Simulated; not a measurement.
# Co2TaGa, PBE: a self-consistent calculation at fixed positions

Program: an electronic-structure code (development build), plane waves with its own PAW datasets. The cell is strained, with displaced atoms. It was generated, and needn't be a real material.

## Input

Lengths are in Å, energies in eV and positions fractional. Keys for the starting density, mixing and convergence are left out.

```yaml
crystal:
  lattice:
    - [-0.079697, 2.967081, 2.903152]
    - [2.902788, -0.085571, 2.909026]
    - [2.924667, 2.994835, -0.107451]
  atoms:
    - { symbol: Co, position: [0.260378, 0.271439, 0.229578] }
    - { symbol: Co, position: [0.757661, 0.681167, 0.790146] }
    - { symbol: Ta, position: [0.506879, 0.525936, 0.482108] }
    - { symbol: Ga, position: [0.985521, 0.003917, 0.00304] }
kpoints:
  mp_grid: { grid: [5, 5, 5], shift: [0.5, 0.0, 0.0] }
magnetization:
  spin_polarized: false
scf:
  occupations: { method: fermi_dirac }
  lower_state_search: "off"
hamiltonian:
  pseudopotentials: { kind: paw }
  xc: pbe
basis:
  ecutwfc: 420
```

## Result

- Free energy: -23968.5243 eV per cell, -5992.1311 eV per atom (its zero depends on the PAW datasets)
- Energy extrapolated to zero smearing: -23968.4599 eV per cell
- Valence electrons: 60
- k-points at the start of the run: 63
- Spin: not polarised

Electrons near each atom are the smooth valence density's integral over a sphere (radii in Å: Co 1.39, Ta 1.40, Ga 1.40). The spheres may overlap, only waves up to 11 Å⁻¹ are summed, and the values aren't ionic charges.

| Atom | Electrons |
|---|---|
| Co 1 | 17.11 |
| Co 2 | 17.17 |
| Ta 3 | 11.43 |
| Ga 4 | 12.52 |

Long-wave Fourier components of the smooth valence density, as the integral over the cell of the density times exp(-iG·r), in electrons:

| h k l | d, Å | Re | Im |
|---|---|---|---|
| 0 0 1 | 3.499 | 7.33 | -1.39 |
| 0 1 0 | 3.463 | -5.28 | -0.12 |
| 1 0 0 | 3.457 | 1.89 | 1.23 |
| 1 1 1 | 3.334 | 5.02 | 1.24 |
| 1 0 1 | 3.022 | -9.10 | 4.11 |
| 1 1 0 | 2.957 | -8.63 | -2.98 |
| 0 1 1 | 2.952 | -9.48 | -2.92 |
| 0 1 -1 | 2.155 | 28.8 | 2.69 |
| 1 -1 0 | 2.133 | 30.1 | -2.67 |
| 1 0 -1 | 2.127 | 30.7 | 0.31 |
| 1 1 2 | 2.090 | 30.5 | -0.35 |
| 2 1 1 | 2.074 | 30.2 | -0.03 |
| 1 2 1 | 2.054 | 28.3 | 2.48 |
| 1 -1 1 | 1.839 | 11.3 | -2.13 |

This state isn't known to be the ground state. Spin polarisation was switched off, and a magnetic state may lie much lower.
